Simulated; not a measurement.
# DyV2O8K3, r2SCAN: a self-consistent calculation at fixed positions

Program: an electronic-structure code (development build), plane waves with its own PAW datasets. The cell is strained, with displaced atoms. It was generated, and needn't be a real material.

## Input

Lengths are in Å, energies in eV and positions fractional. Keys for the starting density, mixing and convergence are left out.

```yaml
crystal:
  lattice:
    - [6.08923443, 0.09043963, -0.03020911]
    - [-2.96629413, 5.08249349, -0.06821286]
    - [-0.03892693, -0.12397014, 7.87513641]
  atoms:
    - { symbol: Dy, position: [0.98990689, 0.9932525, 0.50692615] }
    - { symbol: V, position: [0.65257112, 0.33815361, 0.74431964] }
    - { symbol: V, position: [0.34201548, 0.65675155, 0.26042617] }
    - { symbol: O, position: [0.6728415, 0.34959959, 0.95798713] }
    - { symbol: O, position: [0.33641148, 0.67648566, 0.00301078] }
    - { symbol: O, position: [0.33251244, 0.15102894, 0.68625249] }
    - { symbol: O, position: [0.79361096, 0.15464259, 0.6769586] }
    - { symbol: O, position: [0.81014363, 0.64872751, 0.66472025] }
    - { symbol: O, position: [0.17784009, 0.34796072, 0.32282044] }
    - { symbol: O, position: [0.16505205, 0.81496006, 0.31164486] }
    - { symbol: O, position: [0.63437464, 0.83020004, 0.31574923] }
    - { symbol: K, position: [0.67222425, 0.32245447, 0.28170758] }
    - { symbol: K, position: [0.31842248, 0.667321, 0.692183] }
    - { symbol: K, position: [0.9943162, 0.01028301, 0.99434425] }
kpoints:
  mp_grid: { grid: [4, 4, 3], shift: [0.5, 0.0, 0.5] }
magnetization:
  spin_polarized: false
scf:
  occupations: { method: fermi_dirac }
  lower_state_search: standard
hamiltonian:
  pseudopotentials: { kind: paw }
  xc: r2scan
basis:
  ecutwfc: 500
```

## Result

- Free energy: -25638.9043 eV per cell, -1831.3503 eV per atom (its zero depends on the PAW datasets)
- Energy extrapolated to zero smearing: -25638.7610 eV per cell
- Valence electrons: 121
- k-points at the start of the run: 24
- Spin: not polarised

Electrons near each atom are the smooth valence density's integral over a sphere (radii in Å: Dy 1.40, V 1.40, O 0.95, K 1.40). The spheres may overlap, only waves up to 11 Å⁻¹ are summed, and the values aren't ionic charges.

| Atom | Electrons |
|---|---|
| Dy 1 | 17.81 |
| V 2 | 14.55 |
| V 3 | 14.48 |
| O 4 | 5.67 |
| O 5 | 5.49 |
| O 6 | 5.73 |
| O 7 | 5.72 |
| O 8 | 5.76 |
| O 9 | 5.77 |
| O 10 | 5.68 |
| O 11 | 5.84 |
| K 12 | 7.84 |
| K 13 | 7.87 |
| K 14 | 7.78 |

Long-wave Fourier components of the smooth valence density, as its integral over the cell times exp(-iG·r), in electrons:

| h k l | d, Å | Re | Im |
|---|---|---|---|
| 0 0 1 | 7.872 | -19.1 | 1.86 |
| 1 0 0 | 5.303 | 2.11 | 1.01 |
| 1 -1 0 | 5.166 | 4.11 | 0.90 |
| 0 1 0 | 5.124 | 4.31 | 1.20 |
| 1 0 -1 | 4.449 | 3.11 | 0.05 |
| 0 1 -1 | 4.358 | -29.7 | -3.32 |
| 1 0 1 | 4.349 | -29.5 | -0.71 |
| 1 -1 1 | 4.335 | 5.90 | 0.08 |
| 1 -1 -1 | 4.303 | -31.9 | -1.82 |
| 0 1 1 | 4.233 | 2.68 | -0.35 |
| 0 0 2 | 3.936 | -18.3 | -0.42 |
| 1 0 -2 | 3.198 | 24.2 | 2.44 |
| 0 1 -2 | 3.170 | 23.3 | 4.29 |
| 1 -1 2 | 3.143 | 22.0 | 0.59 |

This state isn't known to be the ground state.
